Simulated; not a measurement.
# MnPtF6, PBE +U with spin-orbit coupling: a self-consistent calculation at fixed positions

Program: an electronic-structure code (development build), plane waves with its own PAW datasets. The cell is a known structure type with other elements put in, at an estimated volume. It was generated, and needn't be a real material.

## Input

Lengths are in Å, energies in eV and positions fractional. Keys for the starting density, mixing and convergence are left out.

```yaml
crystal:
  lattice:
    - [5.10269, 0.0, 0.0]
    - [-2.551345, 4.419063, 0.0]
    - [0.0, -2.946039, 4.833274]
  atoms:
    - { symbol: Mn, position: [0.0, 0.0, 0.0], spin: 4.5, spin_axis: [0.0, -0.52047, 0.85388] }
    - { symbol: Pt, position: [0.5, 0.0, 0.5] }
    - { symbol: F, position: [0.2743, 0.1651, 0.7361] }
    - { symbol: F, position: [0.571, 0.8453, 0.7361] }
    - { symbol: F, position: [0.8908, 0.4618, 0.7361] }
    - { symbol: F, position: [0.7257, 0.8349, 0.2639] }
    - { symbol: F, position: [0.429, 0.1547, 0.2639] }
    - { symbol: F, position: [0.1092, 0.5382, 0.2639] }
kpoints:
  mp_grid: { grid: [4, 5, 4], shift: [0.5, 0.5, 0.5] }
magnetization:
  noncollinear: true
  spin_orbit: true
scf:
  occupations: { method: fermi_dirac }
hamiltonian:
  pseudopotentials: { kind: paw_fr }
  xc: pbe
  hubbard:
    projectors: all-electron-ortho-atomic
    sites: [{ species: Mn, l: d, u: 3.91, j: 0.98 }]
basis:
  ecutwfc: 420
```

## Result

- Free energy: -21303.9574 eV per cell, -2662.9947 eV per atom (its zero depends on the PAW datasets)
- Energy extrapolated to zero smearing: -21303.9574 eV per cell
- Valence electrons: 75
- k-points at the start of the run: 40
- Spin: spinor wavefunctions
- Total spin moment of the cell: about (0.0, -2.6, 4.3) μB

Electrons near each atom are the smooth valence density's integral over a sphere (radii in Å: Mn 1.40, Pt 1.40, F 0.96). The spheres may overlap, only waves up to 11 Å⁻¹ are summed, and the values aren't ionic charges. The spin moments are the program's own, under a smooth weight round each atom that overlaps its neighbours', so an atom can show some of a neighbour's spin and they needn't add up to the total.

| Atom | Electrons | Spin moment (x, y, z), μB |
|---|---|---|
| Mn 1 | 13.71 | 0.00, -2.26, 3.71 |
| Pt 2 | 17.54 | 0.00, -0.02, 0.03 |
| F 3 | 6.71 | 0.00, -0.05, 0.09 |
| F 4 | 6.71 | 0.00, -0.05, 0.09 |
| F 5 | 6.71 | 0.00, -0.05, 0.09 |
| F 6 | 6.71 | 0.00, -0.05, 0.09 |
| F 7 | 6.71 | 0.00, -0.05, 0.09 |
| F 8 | 6.71 | 0.00, -0.05, 0.09 |

Eigenvalues of the Hubbard occupation matrices (spin and orbital together):

- Mn 1 3d: 0.02 0.02 0.02 0.06 0.06 0.99 0.99 1.00 1.00 1.00

Long-wave Fourier components of the smooth valence density, as its integral over the cell times exp(-iG·r), in electrons:

| h k l | d, Å | Re | Im |
|---|---|---|---|
| 0 0 1 | 4.833 | -5.12 | 0.00 |
| 0 1 -1 | 4.227 | -4.89 | 0.00 |
| 1 0 0 | 4.227 | -4.89 | 0.00 |
| 1 -1 0 | 4.227 | -4.89 | 0.00 |
| 0 1 0 | 3.773 | 25.0 | 0.00 |
| 1 0 -1 | 3.773 | 25.0 | 0.00 |
| 1 -1 1 | 3.773 | 25.0 | 0.00 |
| 1 0 1 | 2.803 | 19.2 | 0.00 |
| 1 -1 -1 | 2.803 | 19.2 | 0.00 |
| 0 1 -2 | 2.803 | 19.2 | 0.00 |
| 1 1 -1 | 2.551 | 3.98 | 0.00 |
| 1 -2 1 | 2.551 | 3.98 | 0.00 |
| 2 -1 0 | 2.551 | 3.98 | 0.00 |
| 0 1 1 | 2.425 | 3.03 | 0.00 |

This state isn't known to be the ground state.
